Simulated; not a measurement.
# Si4Pt4SbIr3, r2SCAN with spin-orbit coupling: a self-consistent calculation at fixed positions

Program: an electronic-structure code (development build), plane waves with its own PAW datasets. The cell is a crystal's, with a point defect. It was generated, and needn't be a real material.

## Input

Lengths are in Å, energies in eV and positions fractional. Keys for the starting density, mixing and convergence are left out.

```yaml
crystal:
  lattice:
    - [0.022442, 5.034057, 3.792108]
    - [-0.010076, -5.02768, 3.78366]
    - [5.809961, 0.015592, -3.778424]
  atoms:
    - { symbol: Si, position: [0.699613, 0.308025, 0.965911] }
    - { symbol: Si, position: [0.348593, 0.732171, 0.038749] }
    - { symbol: Si, position: [0.475796, 0.599157, 0.535237] }
    - { symbol: Si, position: [0.06019, 0.94863, 0.470736] }
    - { symbol: Pt, position: [0.868159, 0.535383, 0.728846] }
    - { symbol: Pt, position: [0.811348, 0.14298, 0.273997] }
    - { symbol: Pt, position: [0.882598, 0.056109, 0.764469] }
    - { symbol: Pt, position: [0.292694, 0.109561, 0.227789] }
    - { symbol: Sb, position: [0.648165, 0.622938, 0.261959] }
    - { symbol: Ir, position: [0.349394, 0.381231, 0.729199] }
    - { symbol: Ir, position: [0.129152, 0.594667, 0.224458] }
    - { symbol: Ir, position: [0.363526, 0.901451, 0.767966] }
kpoints:
  mp_grid: { grid: [4, 4, 3], shift: [0.0, 0.5, 0.5] }
magnetization:
  noncollinear: true
  spin_orbit: true
scf:
  occupations: { method: fermi_dirac, width: 0.0824 }
hamiltonian:
  pseudopotentials: { kind: paw_fr }
  xc: r2scan
basis:
  ecutwfc: 500
```

## Result

- Free energy: -94861.3481 eV per cell, -7905.1123 eV per atom (its zero depends on the PAW datasets)
- Energy extrapolated to zero smearing: -94861.2781 eV per cell
- Valence electrons: 154
- k-points at the start of the run: 24
- Spin: spinor wavefunctions, with every site's spin moment under 0.01 μB

Electrons near each atom are the smooth valence density's integral over a sphere (radii in Å: Si 1.40, Pt 1.40, Sb 1.40, Ir 1.40). The spheres may overlap, only waves up to 11 Å⁻¹ are summed, and the values aren't ionic charges.

| Atom | Electrons |
|---|---|
| Si 1 | 3.79 |
| Si 2 | 3.87 |
| Si 3 | 3.72 |
| Si 4 | 3.78 |
| Pt 5 | 16.73 |
| Pt 6 | 16.78 |
| Pt 7 | 16.78 |
| Pt 8 | 16.76 |
| Sb 9 | 13.41 |
| Ir 10 | 15.97 |
| Ir 11 | 16.02 |
| Ir 12 | 15.95 |

Long-wave Fourier components of the smooth valence density, as its integral over the cell times exp(-iG·r), in electrons:

| h k l | d, Å | Re | Im |
|---|---|---|---|
| 0 0 1 | 5.816 | 0.28 | 2.15 |
| 1 0 0 | 5.387 | 5.56 | -2.87 |
| 0 1 -1 | 5.368 | 4.01 | 1.23 |
| 0 1 0 | 5.363 | 0.42 | -5.79 |
| 1 0 -1 | 5.358 | -0.41 | -4.16 |
| 1 -1 0 | 5.031 | -3.49 | 0.46 |
| 1 -1 1 | 3.817 | -6.94 | 1.22 |
| 1 -1 -1 | 3.793 | -7.97 | -3.06 |
| 1 1 -1 | 3.788 | -1.17 | -0.80 |
| 1 0 1 | 3.275 | -1.57 | -4.59 |
| 0 1 -2 | 3.266 | -2.49 | -4.06 |
| 0 1 1 | 3.262 | 2.11 | 0.14 |
| 1 0 -2 | 3.256 | 3.52 | 0.66 |
| 1 1 0 | 3.179 | 2.18 | -5.53 |

This state isn't known to be the ground state.
